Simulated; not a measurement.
# K2ScF6Na, PBE: a self-consistent calculation at fixed positions

Program: an electronic-structure code (development build), plane waves with its own PAW datasets. The cell is strained, with displaced atoms. It was generated, and needn't be a real material.

## Input

Lengths are in Å, energies in eV and positions fractional. Keys for the starting density, mixing and convergence are left out.

```yaml
crystal:
  lattice:
    - [-0.077666, 4.052623, 4.163137]
    - [4.151961, -0.066412, 4.151884]
    - [4.169497, 4.058905, -0.083948]
  atoms:
    - { symbol: K, position: [0.256396, 0.233288, 0.231805] }
    - { symbol: K, position: [0.765808, 0.749329, 0.722761] }
    - { symbol: Sc, position: [0.964615, 0.033137, 0.0187] }
    - { symbol: F, position: [0.731747, 0.252968, 0.254636] }
    - { symbol: F, position: [0.246499, 0.773008, 0.202342] }
    - { symbol: F, position: [0.242204, 0.771596, 0.767091] }
    - { symbol: F, position: [0.78096, 0.256359, 0.742347] }
    - { symbol: F, position: [0.222572, 0.230998, 0.777048] }
    - { symbol: F, position: [0.745338, 0.75719, 0.245097] }
    - { symbol: Na, position: [0.493957, 0.504779, 0.510748] }
kpoints:
  mp_grid: { grid: [4, 4, 4], shift: [0.5, 0.0, 0.5] }
magnetization:
  spin_polarized: false
scf:
  occupations: { method: fermi_dirac }
  lower_state_search: "off"
hamiltonian:
  pseudopotentials: { kind: paw }
  xc: pbe
basis:
  ecutwfc: 420
```

## Result

- Free energy: -11563.5401 eV per cell, -1156.3540 eV per atom (its zero depends on the PAW datasets)
- Energy extrapolated to zero smearing: -11563.5401 eV per cell
- Valence electrons: 80
- k-points at the start of the run: 32
- Spin: not polarised

Electrons near each atom are the smooth valence density's integral over a sphere (radii in Å: K 1.40, Sc 1.40, F 0.96, Na 1.40). The spheres may overlap, only waves up to 11 Å⁻¹ are summed, and the values aren't ionic charges.

| Atom | Electrons |
|---|---|
| K 1 | 7.82 |
| K 2 | 7.82 |
| Sc 3 | 10.62 |
| F 4 | 6.76 |
| F 5 | 6.75 |
| F 6 | 6.72 |
| F 7 | 6.76 |
| F 8 | 6.75 |
| F 9 | 6.72 |
| Na 10 | 8.69 |

Long-wave Fourier components of the smooth valence density, as its integral over the cell times exp(-iG·r), in electrons:

| h k l | d, Å | Re | Im |
|---|---|---|---|
| 0 0 1 | 4.846 | 3.60 | -0.32 |
| 1 0 0 | 4.836 | 2.70 | 1.37 |
| 0 1 0 | 4.821 | 3.62 | -1.41 |
| 1 1 1 | 4.718 | 4.56 | -0.48 |
| 0 1 1 | 4.198 | 15.0 | -3.29 |
| 1 1 0 | 4.198 | 15.1 | -3.56 |
| 1 0 1 | 4.088 | 15.4 | -0.85 |
| 1 0 -1 | 3.003 | 11.4 | -5.71 |
| 0 1 -1 | 2.955 | 12.5 | 0.41 |
| 1 -1 0 | 2.951 | 11.4 | 0.71 |
| 1 2 1 | 2.935 | 11.5 | -1.41 |
| 1 1 2 | 2.908 | 12.0 | 0.08 |
| 2 1 1 | 2.903 | 12.2 | 0.48 |
| 1 1 -1 | 2.550 | -2.20 | -0.71 |

This state isn't known to be the ground state.
